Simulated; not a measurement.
# Ga2Pt2Mn2, HSE06: a self-consistent calculation at fixed positions

Program: an electronic-structure code (development build), plane waves with its own PAW datasets. The cell matches entry 1523336 of the Crystallography Open Database, at 1.028 times its volume per atom.

## Input

Lengths are in Å, energies in eV and positions fractional. Keys for the starting density, mixing and convergence are left out.

```yaml
crystal:
  lattice:
    - [4.367512, 0.0, 0.0]
    - [-2.183756, 3.782378, 0.0]
    - [0.0, 0.0, 5.626906]
  atoms:
    - { symbol: Ga, position: [0.3333, 0.6667, 0.75] }
    - { symbol: Ga, position: [0.6666, 0.3333, 0.25] }
    - { symbol: Pt, position: [0.3333, 0.6667, 0.25] }
    - { symbol: Pt, position: [0.6666, 0.3333, 0.75] }
    - { symbol: Mn, position: [0.0, 0.0, 0.0] }
    - { symbol: Mn, position: [0.0, 0.0, 0.5] }
kpoints:
  mp_grid: { grid: [3, 3, 2], shift: [0, 0, 0] }
magnetization:
  spin_polarized: false
scf:
  occupations: { method: fermi_dirac }
hamiltonian:
  pseudopotentials: { kind: paw }
  xc: hse06
basis:
  ecutwfc: 420
```

## Result

The hybrid ran on the mesh above. Its free energy and density were then corrected to a 5×5×3 mesh, by adding the change that a PBE run showed between the two meshes.

- Free energy: -40410.1771 eV per cell, -6735.0295 eV per atom (its zero depends on the PAW datasets)
- Valence electrons: 92
- k-points at the start of the run: 8
- Spin: not polarised

Electrons near each atom are the smooth valence density's integral over a sphere (radii in Å: Ga 1.40, Pt 1.40, Mn 1.40). The spheres may overlap, only waves up to 11 Å⁻¹ are summed, and the values aren't ionic charges.

| Atom | Electrons |
|---|---|
| Ga 1 | 12.26 |
| Ga 2 | 12.26 |
| Pt 3 | 17.10 |
| Pt 4 | 17.10 |
| Mn 5 | 14.17 |
| Mn 6 | 14.17 |

Long-wave Fourier components of the smooth valence density, as its integral over the cell times exp(-iG·r), in electrons:

| h k l | d, Å | Re | Im |
|---|---|---|---|
| 0 1 0 | 3.782 | 0.37 | 0.00 |
| 1 0 0 | 3.782 | 0.35 | -0.01 |
| 1 -1 0 | 3.782 | 0.35 | -0.01 |
| 0 1 1 | 3.139 | 3.55 | 0.00 |
| 0 1 -1 | 3.139 | -3.55 | 0.00 |
| 1 0 1 | 3.139 | -3.55 | 0.00 |
| 1 0 -1 | 3.139 | 3.55 | 0.00 |
| 1 -1 1 | 3.139 | 3.55 | 0.00 |
| 1 -1 -1 | 3.139 | -3.55 | 0.00 |
| 0 0 2 | 2.813 | -18.1 | 0.00 |
| 0 1 2 | 2.257 | 32.0 | 0.00 |
| 0 1 -2 | 2.257 | 32.0 | 0.00 |
| 1 0 2 | 2.257 | 32.0 | 0.00 |
| 1 0 -2 | 2.257 | 32.0 | 0.00 |

This state isn't known to be the ground state.
